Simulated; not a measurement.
# Br4, PBE: a self-consistent calculation at fixed positions

Program: an electronic-structure code (development build), plane waves with its own PAW datasets. The cell is a known structure type with other elements put in, then strained and with its atoms displaced. It was generated, and needn't be a real material.

## Input

Lengths are in Å, energies in eV and positions fractional. Keys for the starting density, mixing and convergence are left out.

```yaml
crystal:
  lattice:
    - [3.2913, 2.378553, -0.002087]
    - [3.298876, -2.389143, 0.013015]
    - [-0.014264, 0.027552, -8.63518]
  atoms:
    - { symbol: Br, position: [0.130041, 0.926069, 0.902898] }
    - { symbol: Br, position: [0.419306, 0.610761, 0.408572] }
    - { symbol: Br, position: [0.882045, 0.112657, 0.108448] }
    - { symbol: Br, position: [0.621048, 0.419913, 0.593067] }
kpoints:
  mp_grid: { grid: [5, 5, 2], shift: [0.0, 0.5, 0.0] }
magnetization:
  spin_polarized: false
scf:
  occupations: { method: fermi_dirac, width: 0.0217 }
  lower_state_search: "off"
hamiltonian:
  pseudopotentials: { kind: paw }
  xc: pbe
basis:
  ecutwfc: 420
```

## Result

- Free energy: -11128.6254 eV per cell, -2782.1564 eV per atom (its zero depends on the PAW datasets)
- Energy extrapolated to zero smearing: -11128.6254 eV per cell
- Valence electrons: 28
- k-points at the start of the run: 26
- Spin: not polarised

Electrons near each atom are the smooth valence density's integral over a sphere (radii in Å: Br 1.40). The spheres may overlap, only waves up to 11 Å⁻¹ are summed, and the values aren't ionic charges.

| Atom | Electrons |
|---|---|
| Br 1 | 6.32 |
| Br 2 | 6.72 |
| Br 3 | 6.32 |
| Br 4 | 6.72 |

Long-wave Fourier components of the smooth valence density, as its integral over the cell times exp(-iG·r), in electrons:

| h k l | d, Å | Re | Im |
|---|---|---|---|
| 0 0 1 | 8.635 | -0.44 | -0.30 |
| 0 0 2 | 4.317 | 6.06 | -0.21 |
| 0 1 0 | 3.869 | 0.01 | -0.17 |
| 1 0 0 | 3.857 | -0.70 | 0.60 |
| 0 1 -1 | 3.540 | 9.85 | -0.86 |
| 1 0 1 | 3.526 | 9.51 | -0.85 |
| 0 1 1 | 3.521 | 9.46 | -1.10 |
| 1 0 -1 | 3.517 | 8.09 | -0.86 |
| 1 1 0 | 3.295 | 12.4 | -2.41 |
| 1 1 -1 | 3.082 | -0.98 | 0.59 |
| 1 1 1 | 3.075 | 0.40 | 0.08 |
| 0 1 -2 | 2.891 | 5.02 | -0.29 |
| 1 0 2 | 2.881 | 5.67 | -0.66 |
| 0 0 3 | 2.878 | -1.00 | 0.20 |

This state isn't known to be the ground state.
